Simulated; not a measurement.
# CsCrP2S7, PBE: a self-consistent calculation at fixed positions

Program: an electronic-structure code (development build), plane waves with its own PAW datasets. The cell matches entry 2228057 of the Crystallography Open Database, at 0.981 times its volume per atom.

## Input

Lengths are in Å, energies in eV and positions fractional. Keys for the starting density, mixing and convergence are left out.

```yaml
crystal:
  lattice:
    - [4.265206, 4.741761, 0.0]
    - [4.265206, -4.741761, 0.0]
    - [0.883679, 0.0, -6.647675]
  atoms:
    - { symbol: Cs, position: [0.89716, 0.10284, 0.0] }
    - { symbol: Cr, position: [0.48837, 0.51163, 0.5] }
    - { symbol: P, position: [0.94007, 0.66113, 0.5753] }
    - { symbol: P, position: [0.33887, 0.05993, 0.4247] }
    - { symbol: S, position: [0.67587, 0.64289, 0.7663] }
    - { symbol: S, position: [0.35711, 0.32413, 0.2337] }
    - { symbol: S, position: [0.84387, 0.52393, 0.3352] }
    - { symbol: S, position: [0.47607, 0.15613, 0.6648] }
    - { symbol: S, position: [0.17438, 0.54942, 0.7166] }
    - { symbol: S, position: [0.45058, 0.82562, 0.2834] }
    - { symbol: S, position: [0.0073, 0.9927, 0.5] }
kpoints:
  mp_grid: { grid: [3, 3, 3], shift: [0.0, 0.0, 0.5] }
magnetization:
  spin_polarized: false
scf:
  occupations: { method: fermi_dirac }
  lower_state_search: "off"
hamiltonian:
  pseudopotentials: { kind: paw }
  xc: pbe
basis:
  ecutwfc: 420
```

## Result

- Free energy: -16879.3154 eV per cell, -1534.4832 eV per atom (its zero depends on the PAW datasets)
- Energy extrapolated to zero smearing: -16879.1602 eV per cell
- Valence electrons: 75
- k-points at the start of the run: 10
- Spin: not polarised

Electrons near each atom are the smooth valence density's integral over a sphere (radii in Å: Cs 1.40, Cr 1.40, P 1.39, S 1.32). The spheres may overlap, only waves up to 11 Å⁻¹ are summed, and the values aren't ionic charges.

| Atom | Electrons |
|---|---|
| Cs 1 | 6.69 |
| Cr 2 | 13.45 |
| P 3 | 5.70 |
| P 4 | 5.70 |
| S 5 | 5.49 |
| S 6 | 5.49 |
| S 7 | 5.48 |
| S 8 | 5.48 |
| S 9 | 5.51 |
| S 10 | 5.51 |
| S 11 | 5.53 |

Long-wave Fourier components of the smooth valence density, as its integral over the cell times exp(-iG·r), in electrons:

| h k l | d, Å | Re | Im |
|---|---|---|---|
| 0 0 1 | 6.648 | -24.1 | 0.00 |
| 0 1 0 | 6.311 | -10.6 | 0.92 |
| 1 0 0 | 6.311 | -10.6 | -0.92 |
| 0 1 1 | 4.820 | 8.79 | -8.48 |
| 1 0 1 | 4.820 | 8.79 | 8.48 |
| 1 -1 0 | 4.742 | 14.7 | -3.04 |
| 0 1 -1 | 4.368 | 13.8 | -2.06 |
| 1 0 -1 | 4.368 | 13.8 | 2.06 |
| 1 1 0 | 4.228 | 5.39 | 0.00 |
| 1 -1 1 | 3.860 | -8.82 | 9.56 |
| 1 -1 -1 | 3.860 | -8.82 | 9.56 |
| 1 1 1 | 3.802 | -10.2 | 0.00 |
| 1 1 -1 | 3.372 | 0.89 | 0.00 |
| 0 0 2 | 3.324 | 4.31 | 0.00 |

This state isn't known to be the ground state.
